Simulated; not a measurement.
# Be2Re, r2SCAN with spin-orbit coupling: a self-consistent calculation at fixed positions

Program: an electronic-structure code (development build), plane waves with its own PAW datasets. The cell is a known structure type with other elements put in, then strained and with its atoms displaced. It was generated, and needn't be a real material.

## Input

Lengths are in Å, energies in eV and positions fractional. Keys for the starting density, mixing and convergence are left out.

```yaml
crystal:
  lattice:
    - [-0.005416, 2.351545, 2.371275]
    - [2.377989, -0.014808, 2.380667]
    - [2.359709, 2.342657, 0.003473]
  atoms:
    - { symbol: Be, position: [0.178251, 0.291711, 0.262829] }
    - { symbol: Be, position: [0.731863, 0.689656, 0.785578] }
    - { symbol: Re, position: [0.009365, 0.96495, 0.026744], spin: 2, spin_axis: [-0.66188, 0.13804, 0.73679] }
kpoints:
  mp_grid: { grid: [7, 7, 7], shift: [0.0, 0.0, 0.5] }
magnetization:
  noncollinear: true
  spin_orbit: true
scf:
  occupations: { method: fermi_dirac }
hamiltonian:
  pseudopotentials: { kind: paw_fr }
  xc: r2scan
basis:
  ecutwfc: 500
```

## Result

- Free energy: -11036.9676 eV per cell, -3678.9892 eV per atom (its zero depends on the PAW datasets)
- Energy extrapolated to zero smearing: -11036.9433 eV per cell
- Valence electrons: 19
- k-points at the start of the run: 343
- Spin: spinor wavefunctions, with every site's spin moment under 0.01 μB

Electrons near each atom are the smooth valence density's integral over a sphere (radii in Å: Be 1.31, Re 1.40). The spheres may overlap, only waves up to 11 Å⁻¹ are summed, and the values aren't ionic charges.

| Atom | Electrons |
|---|---|
| Be 1 | 4.27 |
| Be 2 | 4.09 |
| Re 3 | 14.75 |

Long-wave Fourier components of the smooth valence density, as its integral over the cell times exp(-iG·r), in electrons:

| h k l | d, Å | Re | Im |
|---|---|---|---|
| 0 1 0 | 2.749 | 6.92 | 1.64 |
| 1 0 0 | 2.735 | 7.66 | -0.40 |
| 1 1 1 | 2.726 | 7.55 | -0.04 |
| 0 0 1 | 2.721 | 7.42 | -1.26 |
| 1 1 0 | 2.374 | 5.49 | 0.76 |
| 0 1 1 | 2.371 | 5.56 | 0.41 |
| 1 0 1 | 2.354 | 5.34 | -1.51 |
| 1 2 1 | 1.682 | 2.88 | 0.64 |
| 1 -1 0 | 1.679 | 2.86 | -0.81 |
| 0 1 -1 | 1.674 | 2.71 | 1.11 |
| 1 0 -1 | 1.673 | 3.08 | 0.34 |
| 2 1 1 | 1.670 | 3.09 | -0.20 |
| 1 1 2 | 1.663 | 2.99 | -0.53 |
| 0 2 1 | 1.436 | 1.73 | 0.49 |

This state isn't known to be the ground state.
